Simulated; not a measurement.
# Al2Ga2S4O2, a composed functional: a self-consistent calculation at fixed positions

Program: an electronic-structure code (development build), plane waves with its own PAW datasets. The cell is a known structure type with other elements put in, at an estimated volume. It was generated, and needn't be a real material.

## Input

Lengths are in Å, energies in eV and positions fractional. Keys for the starting density, mixing and convergence are left out.

```yaml
crystal:
  lattice:
    - [3.637657, 0.0, 0.0]
    - [0.0, 3.632827, 0.0]
    - [0.0, 0.0, 11.582183]
  atoms:
    - { symbol: Al, position: [0.25, 0.25, 0.0985] }
    - { symbol: Al, position: [0.75, 0.75, 0.9015] }
    - { symbol: Ga, position: [0.25, 0.25, 0.608] }
    - { symbol: Ga, position: [0.75, 0.75, 0.392] }
    - { symbol: S, position: [0.25, 0.25, 0.4077] }
    - { symbol: S, position: [0.75, 0.75, 0.5923] }
    - { symbol: S, position: [0.25, 0.25, 0.796] }
    - { symbol: S, position: [0.75, 0.75, 0.204] }
    - { symbol: O, position: [0.75, 0.25, 0.0] }
    - { symbol: O, position: [0.25, 0.75, 0.0] }
kpoints:
  mp_grid: { grid: [3, 3, 1], shift: [0, 0, 0] }
magnetization:
  spin_polarized: false
scf:
  occupations: { method: fermi_dirac }
hamiltonian:
  pseudopotentials: { kind: paw }
  xc:
    exchange: pbe
    correlation: pbe
    exx: { coeff: 0.382, omega: 0.137 }
total_charge: 2
basis:
  ecutwfc: 420
```

## Result

The hybrid ran on the mesh above. Its free energy and density were then corrected to a 5×5×2 mesh, by adding the change that a PBE run showed between the two meshes.

- Free energy: -13405.9830 eV per cell, -1340.5983 eV per atom (its zero depends on the PAW datasets)
- Valence electrons: 66
- k-points at the start of the run: 4
- Spin: not polarised

Electrons near each atom are the smooth valence density's integral over a sphere (radii in Å: Al 1.40, Ga 1.40, S 1.32, O 0.95). The spheres may overlap, only waves up to 11 Å⁻¹ are summed, and the values aren't ionic charges.

| Atom | Electrons |
|---|---|
| Al 1 | 1.71 |
| Al 2 | 1.71 |
| Ga 3 | 12.05 |
| Ga 4 | 12.05 |
| S 5 | 5.32 |
| S 6 | 5.32 |
| S 7 | 5.13 |
| S 8 | 5.13 |
| O 9 | 5.60 |
| O 10 | 5.60 |

Long-wave Fourier components of the smooth valence density, as its integral over the cell times exp(-iG·r), in electrons:

| h k l | d, Å | Re | Im |
|---|---|---|---|
| 0 0 1 | 11.582 | -9.68 | 0.00 |
| 0 0 2 | 5.791 | 13.2 | 0.00 |
| 0 0 3 | 3.861 | 14.7 | 0.00 |
| 1 0 1 | 3.470 | 14.0 | 0.00 |
| 1 0 -1 | 3.470 | -14.0 | 0.00 |
| 0 1 1 | 3.466 | 14.2 | 0.00 |
| 0 1 -1 | 3.466 | -14.2 | 0.00 |
| 1 0 2 | 3.080 | -10.7 | 0.00 |
| 1 0 -2 | 3.080 | 10.7 | 0.00 |
| 0 1 2 | 3.077 | -10.5 | 0.00 |
| 0 1 -2 | 3.077 | 10.5 | 0.00 |
| 0 0 4 | 2.896 | -8.77 | 0.00 |
| 1 0 3 | 2.648 | 8.15 | 0.00 |
| 1 0 -3 | 2.648 | -8.15 | 0.00 |

This state isn't known to be the ground state.
